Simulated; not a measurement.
# NbRu3, r2SCAN: a self-consistent calculation at fixed positions

Program: an electronic-structure code (development build), plane waves with its own PAW datasets. The cell is a known structure type with other elements put in, at an estimated volume. It was generated, and needn't be a real material.

## Input

Lengths are in Å, energies in eV and positions fractional. Keys for the starting density, mixing and convergence are left out.

```yaml
crystal:
  lattice:
    - [0.0, 3.77747919, 0.0]
    - [3.77747919, 0.0, 0.0]
    - [1.88873959, 1.88873959, -3.86617665]
  atoms:
    - { symbol: Nb, position: [0.0, 0.0, 0.0] }
    - { symbol: Ru, position: [0.5, 0.5, 0.0] }
    - { symbol: Ru, position: [0.75, 0.25, 0.5] }
    - { symbol: Ru, position: [0.25, 0.75, 0.5] }
kpoints:
  mp_grid: { grid: [5, 5, 5], shift: [0.0, 0.0, 0.5] }
magnetization:
  spin_polarized: false
scf:
  occupations: { method: fermi_dirac }
  lower_state_search: "off"
hamiltonian:
  pseudopotentials: { kind: paw }
  xc: r2scan
basis:
  ecutwfc: 500
```

## Result

- Free energy: -22235.9851 eV per cell, -5558.9963 eV per atom (its zero depends on the PAW datasets)
- Energy extrapolated to zero smearing: -22235.9262 eV per cell
- Valence electrons: 61
- k-points at the start of the run: 18
- Spin: not polarised

Electrons near each atom are the smooth valence density's integral over a sphere (radii in Å: Nb 1.40, Ru 1.40). The spheres may overlap, only waves up to 11 Å⁻¹ are summed, and the values aren't ionic charges.

| Atom | Electrons |
|---|---|
| Nb 1 | 11.75 |
| Ru 2 | 15.55 |
| Ru 3 | 15.56 |
| Ru 4 | 15.56 |

Long-wave Fourier components of the smooth valence density, as its integral over the cell times exp(-iG·r), in electrons:

| h k l | d, Å | Re | Im |
|---|---|---|---|
| 0 0 1 | 3.866 | -3.11 | 0.00 |
| 0 1 0 | 3.394 | -3.00 | 0.00 |
| 1 0 0 | 3.394 | -3.00 | 0.00 |
| 0 1 1 | 3.394 | -3.00 | 0.00 |
| 1 0 1 | 3.394 | -3.00 | 0.00 |
| 1 1 1 | 2.671 | -2.71 | 0.00 |
| 1 -1 0 | 2.671 | -2.71 | 0.00 |
| 1 -1 1 | 2.198 | 24.4 | 0.00 |
| 1 -1 -1 | 2.198 | 24.4 | 0.00 |
| 1 1 0 | 2.198 | 24.4 | 0.00 |
| 1 1 2 | 2.198 | 24.4 | 0.00 |
| 0 1 2 | 2.129 | -2.26 | 0.00 |
| 0 1 -1 | 2.129 | -2.26 | 0.00 |
| 1 0 2 | 2.129 | -2.26 | 0.00 |

This state isn't known to be the ground state.
